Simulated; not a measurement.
# Ti4Hf2Se6, PBE: a self-consistent calculation at fixed positions

Program: an electronic-structure code (development build), plane waves with its own PAW datasets. The cell is a slab in vacuum. It was generated, and needn't be a real material.

## Input

Lengths are in Å, energies in eV and positions fractional. Keys for the starting density, mixing and convergence are left out.

```yaml
crystal:
  lattice:
    - [3.630523, 0.0, 0.0]
    - [-0.358525, -9.534094, 0.0]
    - [0.0, 0.0, 23.35148112]
  atoms:
    - { symbol: Ti, position: [0.727127, 0.648352, 0.36400261], spin: -1.0 }
    - { symbol: Ti, position: [0.214653, 0.23069, 0.63599739], spin: 1.0 }
    - { symbol: Ti, position: [0.708292, 0.91218, 0.57807486], spin: -1.0 }
    - { symbol: Ti, position: [0.232949, 0.962054, 0.42076983], spin: 1.0 }
    - { symbol: Hf, position: [0.723538, 0.271434, 0.47174873] }
    - { symbol: Hf, position: [0.228573, 0.588884, 0.5279167] }
    - { symbol: Se, position: [0.750138, 0.171587, 0.38591421] }
    - { symbol: Se, position: [0.222128, 0.702313, 0.61793577] }
    - { symbol: Se, position: [0.73495, 0.729669, 0.48721777] }
    - { symbol: Se, position: [0.207684, 0.147764, 0.51619632] }
    - { symbol: Se, position: [0.740729, 0.429254, 0.56067847] }
    - { symbol: Se, position: [0.249941, 0.447289, 0.4394307] }
kpoints:
  mp_grid: { grid: [5, 2, 1], shift: [0.5, 0.0, 0.0] }
magnetization:
  spin_polarized: true
scf:
  occupations: { method: fermi_dirac, width: 0.0115 }
hamiltonian:
  pseudopotentials: { kind: paw }
  xc: pbe
efield:
  axis: 3
  dipole_correction: true
  amplitude: 0.212
basis:
  ecutwfc: 420
```

## Result

- Free energy: -74254.3467 eV per cell, -6187.8622 eV per atom (its zero depends on the PAW datasets)
- Energy extrapolated to zero smearing: -74254.3439 eV per cell
- Valence electrons: 196
- k-points at the start of the run: 6
- Spin: collinear
- Total spin moment of the cell: about 0.1 μB

Electrons near each atom are the smooth valence density's integral over a sphere (radii in Å: Ti 1.40, Hf 1.40, Se 1.40). The spheres may overlap, only waves up to 11 Å⁻¹ are summed, and the values aren't ionic charges. The spin moments are the program's own, from other spheres that don't overlap.

| Atom | Electrons | Spin moment, μB |
|---|---|---|
| Ti 1 | 10.41 | -1.92 |
| Ti 2 | 10.41 | 1.87 |
| Ti 3 | 10.45 | -1.32 |
| Ti 4 | 10.45 | 1.40 |
| Hf 5 | 24.69 | 0.02 |
| Hf 6 | 24.60 | -0.02 |
| Se 7 | 15.34 | -0.01 |
| Se 8 | 15.15 | 0.03 |
| Se 9 | 15.35 | 0.01 |
| Se 10 | 15.41 | -0.01 |
| Se 11 | 15.41 | -0.01 |
| Se 12 | 15.36 | 0.01 |

Long-wave Fourier components of the smooth valence density, as its integral over the cell times exp(-iG·r), in electrons:

| h k l | d, Å | Re | Im |
|---|---|---|---|
| 0 0 1 | 23.352 | -172 | 0.43 |
| 0 0 2 | 11.676 | 113 | -0.52 |
| 0 1 0 | 9.534 | -27.4 | -12.4 |
| 0 1 1 | 8.827 | 17.5 | 7.92 |
| 0 1 -1 | 8.827 | 34.9 | 16.4 |
| 0 0 3 | 7.784 | -49.3 | 0.19 |
| 0 1 2 | 7.385 | -5.77 | -3.15 |
| 0 1 -2 | 7.385 | -40.6 | -19.6 |
| 0 1 3 | 6.030 | -4.08 | -1.05 |
| 0 1 -3 | 6.030 | 43.7 | 20.9 |
| 0 0 4 | 5.838 | 7.30 | 0.19 |
| 0 1 4 | 4.979 | 7.88 | 3.36 |
| 0 1 -4 | 4.979 | -41.1 | -18.6 |
| 0 2 0 | 4.767 | -27.3 | -28.9 |

This state isn't known to be the ground state.
